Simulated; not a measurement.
# Ge2Au2Yb2, PBE: a self-consistent calculation at fixed positions

Program: an electronic-structure code (development build), plane waves with its own PAW datasets. The cell is a known structure type with other elements put in, then strained and with its atoms displaced. It was generated, and needn't be a real material.

## Input

Lengths are in Å, energies in eV and positions fractional. Keys for the starting density, mixing and convergence are left out.

```yaml
crystal:
  lattice:
    - [2.161105, 3.698744, -0.040806]
    - [-2.197971, 3.720029, -0.039177]
    - [-0.0027, -0.07653, 7.248269]
  atoms:
    - { symbol: Ge, position: [0.38676, 0.361968, 0.827117] }
    - { symbol: Ge, position: [0.64021, 0.663184, 0.32863] }
    - { symbol: Au, position: [0.335885, 0.336327, 0.263946] }
    - { symbol: Au, position: [0.679794, 0.686932, 0.748229] }
    - { symbol: Yb, position: [0.973106, 0.033048, 0.03708] }
    - { symbol: Yb, position: [0.029384, 0.914134, 0.536301] }
kpoints:
  mp_grid: { grid: [5, 5, 3], shift: [0.0, 0.5, 0.0] }
magnetization:
  spin_polarized: false
scf:
  occupations: { method: fermi_dirac }
  lower_state_search: "off"
hamiltonian:
  pseudopotentials: { kind: paw }
  xc: pbe
basis:
  ecutwfc: 420
```

## Result

- Free energy: -62481.6755 eV per cell, -10413.6126 eV per atom (its zero depends on the PAW datasets)
- Energy extrapolated to zero smearing: -62481.5379 eV per cell
- Valence electrons: 114
- k-points at the start of the run: 38
- Spin: not polarised

Electrons near each atom are the smooth valence density's integral over a sphere (radii in Å: Ge 1.40, Au 1.40, Yb 1.40). The spheres may overlap, only waves up to 11 Å⁻¹ are summed, and the values aren't ionic charges.

| Atom | Electrons |
|---|---|
| Ge 1 | 13.27 |
| Ge 2 | 13.28 |
| Au 3 | 18.12 |
| Au 4 | 18.13 |
| Yb 5 | 22.15 |
| Yb 6 | 22.22 |

Long-wave Fourier components of the smooth valence density, as its integral over the cell times exp(-iG·r), in electrons:

| h k l | d, Å | Re | Im |
|---|---|---|---|
| 0 0 1 | 7.247 | -1.85 | 0.02 |
| 0 1 0 | 3.774 | 8.74 | 7.64 |
| 1 0 0 | 3.742 | 8.13 | 1.64 |
| 1 1 0 | 3.709 | 16.2 | 8.24 |
| 0 0 2 | 3.623 | -6.14 | 3.63 |
| 0 1 -1 | 3.361 | 13.0 | -19.2 |
| 1 0 -1 | 3.341 | 8.29 | 0.06 |
| 0 1 1 | 3.334 | -8.78 | -19.4 |
| 1 1 -1 | 3.330 | 1.69 | 1.99 |
| 1 0 1 | 3.309 | -7.96 | -0.21 |
| 1 1 1 | 3.273 | 4.65 | 1.98 |
| 0 1 -2 | 2.627 | 36.7 | 24.8 |
| 1 1 -2 | 2.620 | 39.3 | 18.6 |
| 1 0 -2 | 2.618 | 42.1 | 23.0 |

This state isn't known to be the ground state.
